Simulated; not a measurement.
# Pt8Nd2Si2, a composed functional: a self-consistent calculation at fixed positions

Program: an electronic-structure code (development build), plane waves with its own PAW datasets. The cell is a slab in vacuum. It was generated, and needn't be a real material.

## Input

Lengths are in Å, energies in eV and positions fractional. Keys for the starting density, mixing and convergence are left out.

```yaml
crystal:
  lattice:
    - [5.585574, 0.0, 0.0]
    - [0.108759, 7.603197, 0.0]
    - [0.0, 0.0, 20.51279957]
  atoms:
    - { symbol: Pt, position: [0.309102, 0.306632, 0.45768198] }
    - { symbol: Pt, position: [0.059943, 0.259638, 0.58562458] }
    - { symbol: Pt, position: [0.813911, 0.297669, 0.46131692] }
    - { symbol: Pt, position: [0.832155, 0.678678, 0.45469928] }
    - { symbol: Pt, position: [0.060611, 0.67991, 0.57795915] }
    - { symbol: Pt, position: [0.360981, 0.67681, 0.46713543] }
    - { symbol: Nd, position: [0.574054, 0.481313, 0.57871318] }
    - { symbol: Pt, position: [0.601029, 0.997534, 0.42172019] }
    - { symbol: Pt, position: [0.071282, 0.979096, 0.49841158] }
    - { symbol: Nd, position: [0.56855, 0.968717, 0.5831785] }
    - { symbol: Si, position: [0.590048, 0.492621, 0.41437542] }
    - { symbol: Si, position: [0.075001, 0.482184, 0.49532127] }
kpoints:
  mp_grid: { grid: [3, 3, 1], shift: [0.5, 0.5, 0.0] }
magnetization:
  spin_polarized: false
scf:
  occupations: { method: fermi_dirac }
  lower_state_search: "off"
hamiltonian:
  pseudopotentials: { kind: paw }
  xc: { exchange: { pbe: 0.23, slater: 0.77 }, correlation: lda }
efield:
  axis: 3
  dipole_correction: true
basis:
  ecutwfc: 420
```

## Result

- Free energy: -114275.9379 eV per cell, -9522.9948 eV per atom (its zero depends on the PAW datasets)
- Energy extrapolated to zero smearing: -114275.1481 eV per cell
- Valence electrons: 180
- k-points at the start of the run: 5
- Spin: not polarised

Electrons near each atom are the smooth valence density's integral over a sphere (radii in Å: Pt 1.40, Nd 1.40, Si 1.40). The spheres may overlap, only waves up to 11 Å⁻¹ are summed, and the values aren't ionic charges.

| Atom | Electrons |
|---|---|
| Pt 1 | 17.37 |
| Pt 2 | 16.85 |
| Pt 3 | 17.40 |
| Pt 4 | 17.40 |
| Pt 5 | 17.00 |
| Pt 6 | 17.33 |
| Nd 7 | 11.50 |
| Pt 8 | 16.73 |
| Pt 9 | 16.81 |
| Nd 10 | 11.39 |
| Si 11 | 4.76 |
| Si 12 | 5.81 |

Long-wave Fourier components of the smooth valence density, as its integral over the cell times exp(-iG·r), in electrons:

| h k l | d, Å | Re | Im |
|---|---|---|---|
| 0 0 1 | 20.513 | -165 | 2.47 |
| 0 0 2 | 10.256 | 124 | -0.38 |
| 0 1 0 | 7.603 | -6.96 | -0.31 |
| 0 1 1 | 7.129 | 7.00 | -3.99 |
| 0 1 -1 | 7.129 | 6.28 | 3.55 |
| 0 0 3 | 6.838 | -70.2 | -8.21 |
| 0 1 2 | 6.108 | -5.87 | 7.21 |
| 0 1 -2 | 6.108 | -5.55 | -4.12 |
| 1 0 0 | 5.585 | 9.50 | 1.82 |
| 1 0 1 | 5.389 | -2.65 | 10.9 |
| 1 0 -1 | 5.389 | -16.8 | -12.3 |
| 0 0 4 | 5.128 | 19.5 | 21.8 |
| 0 1 3 | 5.084 | 3.37 | -7.50 |
| 0 1 -3 | 5.084 | 5.01 | 1.57 |

This state isn't known to be the ground state.
